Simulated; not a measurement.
# S8Tl4Au2P2, PBE: a self-consistent calculation at fixed positions

Program: an electronic-structure code (development build), plane waves with its own PAW datasets. The cell is strained, with displaced atoms. It was generated, and needn't be a real material.

## Input

Lengths are in Å, energies in eV and positions fractional. Keys for the starting density, mixing and convergence are left out.

```yaml
crystal:
  lattice:
    - [6.187898, -0.09244, -0.075215]
    - [-0.095446, 6.534221, -0.00272]
    - [-0.696632, 0.00507, 9.166414]
  atoms:
    - { symbol: S, position: [0.8789, 0.477404, 0.223406] }
    - { symbol: S, position: [0.127149, 0.979782, 0.767683] }
    - { symbol: S, position: [0.111784, 0.501396, 0.75877] }
    - { symbol: S, position: [0.882477, 0.012731, 0.23522] }
    - { symbol: Tl, position: [0.419897, 0.250579, 0.15] }
    - { symbol: Tl, position: [0.570882, 0.756171, 0.848125] }
    - { symbol: S, position: [0.302934, 0.250523, 0.5049] }
    - { symbol: S, position: [0.69009, 0.745386, 0.494942] }
    - { symbol: Au, position: [0.991541, 0.502978, 0.993979] }
    - { symbol: Au, position: [0.015788, 0.996297, 0.993612] }
    - { symbol: P, position: [0.293532, 0.242616, 0.736723] }
    - { symbol: P, position: [0.709444, 0.761967, 0.274402] }
    - { symbol: Tl, position: [0.782194, 0.256983, 0.54153] }
    - { symbol: Tl, position: [0.211221, 0.760466, 0.468154] }
    - { symbol: S, position: [0.555869, 0.257062, 0.842063] }
    - { symbol: S, position: [0.435654, 0.756218, 0.158839] }
kpoints:
  mp_grid: { grid: [3, 3, 2], shift: [0.5, 0.0, 0.5] }
magnetization:
  spin_polarized: false
scf:
  occupations: { method: fermi_dirac }
  lower_state_search: "off"
hamiltonian:
  pseudopotentials: { kind: paw }
  xc: pbe
basis:
  ecutwfc: 420
```

## Result

- Free energy: -80807.0787 eV per cell, -5050.4424 eV per atom (its zero depends on the PAW datasets)
- Energy extrapolated to zero smearing: -80807.0774 eV per cell
- Valence electrons: 148
- k-points at the start of the run: 9
- Spin: not polarised

Electrons near each atom are the smooth valence density's integral over a sphere (radii in Å: S 1.32, Tl 1.40, Au 1.40, P 1.39). The spheres may overlap, only waves up to 11 Å⁻¹ are summed, and the values aren't ionic charges.

| Atom | Electrons |
|---|---|
| S 1 | 5.42 |
| S 2 | 5.65 |
| S 3 | 5.51 |
| S 4 | 5.55 |
| Tl 5 | 11.15 |
| Tl 6 | 11.15 |
| S 7 | 5.34 |
| S 8 | 5.42 |
| Au 9 | 17.93 |
| Au 10 | 17.90 |
| P 11 | 5.97 |
| P 12 | 5.74 |
| Tl 13 | 11.17 |
| Tl 14 | 11.17 |
| S 15 | 5.72 |
| S 16 | 5.57 |

Long-wave Fourier components of the smooth valence density, as the integral over the cell of the density times exp(-iG·r), in electrons:

| h k l | d, Å | Re | Im |
|---|---|---|---|
| 0 0 1 | 9.157 | 22.7 | 2.22 |
| 0 1 0 | 6.532 | 0.87 | 0.23 |
| 1 0 0 | 6.162 | 18.7 | -1.57 |
| 1 0 -1 | 5.334 | 12.7 | -1.92 |
| 0 1 -1 | 5.321 | -1.40 | 0.54 |
| 0 1 1 | 5.314 | 1.32 | -0.26 |
| 1 0 1 | 4.916 | 20.6 | -0.09 |
| 0 0 2 | 4.579 | 24.2 | 0.92 |
| 1 -1 0 | 4.550 | -0.85 | -4.05 |
| 1 1 0 | 4.418 | -0.15 | -3.08 |
| 1 -1 -1 | 4.183 | 16.7 | -1.03 |
| 1 1 -1 | 4.082 | -18.4 | -1.24 |
| 1 -1 1 | 3.975 | 6.86 | -2.76 |
| 1 1 1 | 3.883 | -6.58 | -1.04 |

This state isn't known to be the ground state.
